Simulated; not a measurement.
# Sn2ZnNa6, a composed functional: a self-consistent calculation at fixed positions

Program: an electronic-structure code (development build), plane waves with its own PAW datasets. The cell is strained, with displaced atoms. It was generated, and needn't be a real material.

## Input

Lengths are in Å, energies in eV and positions fractional. Keys for the starting density, mixing and convergence are left out.

```yaml
crystal:
  lattice:
    - [-0.007103, 5.570156, -0.030671]
    - [5.166642, -2.791616, 0.003013]
    - [1.362707, 0.04999, -9.429277]
  atoms:
    - { symbol: Sn, position: [0.138693, 0.287367, 0.750128] }
    - { symbol: Sn, position: [0.857557, 0.701705, 0.248324] }
    - { symbol: Zn, position: [0.995268, 0.002649, 0.999789] }
    - { symbol: Na, position: [0.480346, 0.945524, 0.723917] }
    - { symbol: Na, position: [0.527744, 0.060086, 0.276198] }
    - { symbol: Na, position: [0.288876, 0.577121, 0.072057] }
    - { symbol: Na, position: [0.712416, 0.422835, 0.933327] }
    - { symbol: Na, position: [0.165255, 0.341409, 0.406473] }
    - { symbol: Na, position: [0.826281, 0.65572, 0.591274] }
kpoints:
  mp_grid: { grid: [2, 2, 1], shift: [0, 0, 0] }
magnetization:
  spin_polarized: false
scf:
  occupations: { method: fermi_dirac }
hamiltonian:
  pseudopotentials: { kind: paw }
  xc:
    exchange: pbe
    correlation: pbe
    exx: { coeff: 0.208, omega: 0.289 }
basis:
  ecutwfc: 420
```

## Result

The hybrid ran on the mesh above. Its free energy and density were then corrected to a 4×4×2 mesh, by adding the change that a PBE run showed between the two meshes.

- Free energy: -24294.8973 eV per cell, -2699.4330 eV per atom (its zero depends on the PAW datasets)
- Valence electrons: 94
- k-points at the start of the run: 4
- Spin: not polarised

Electrons near each atom are the smooth valence density's integral over a sphere (radii in Å: Sn 1.40, Zn 1.40, Na 1.40). The spheres may overlap, only waves up to 11 Å⁻¹ are summed, and the values aren't ionic charges.

| Atom | Electrons |
|---|---|
| Sn 1 | 12.23 |
| Sn 2 | 12.23 |
| Zn 3 | 11.12 |
| Na 4 | 8.23 |
| Na 5 | 8.23 |
| Na 6 | 8.25 |
| Na 7 | 8.24 |
| Na 8 | 8.20 |
| Na 9 | 8.20 |

Long-wave Fourier components of the smooth valence density, as its integral over the cell times exp(-iG·r), in electrons:

| h k l | d, Å | Re | Im |
|---|---|---|---|
| 0 0 1 | 9.426 | 10.1 | -0.34 |
| 0 1 0 | 5.108 | -3.56 | -0.71 |
| 1 -1 0 | 4.899 | 11.6 | 0.44 |
| 1 0 0 | 4.882 | 13.1 | 1.08 |
| 0 1 1 | 4.793 | 14.7 | 0.98 |
| 0 0 2 | 4.713 | -10.7 | -0.42 |
| 1 0 1 | 4.482 | 8.56 | 0.22 |
| 1 -1 -1 | 4.458 | 10.5 | -0.33 |
| 1 -1 1 | 4.244 | -3.65 | 0.75 |
| 0 1 -1 | 4.240 | -8.77 | -1.06 |
| 1 0 -1 | 4.201 | -2.01 | 0.22 |
| 0 1 2 | 3.746 | 8.33 | 0.59 |
| 1 0 2 | 3.533 | 11.5 | 0.77 |
| 1 -1 -2 | 3.503 | 12.2 | 0.32 |

This state isn't known to be the ground state.
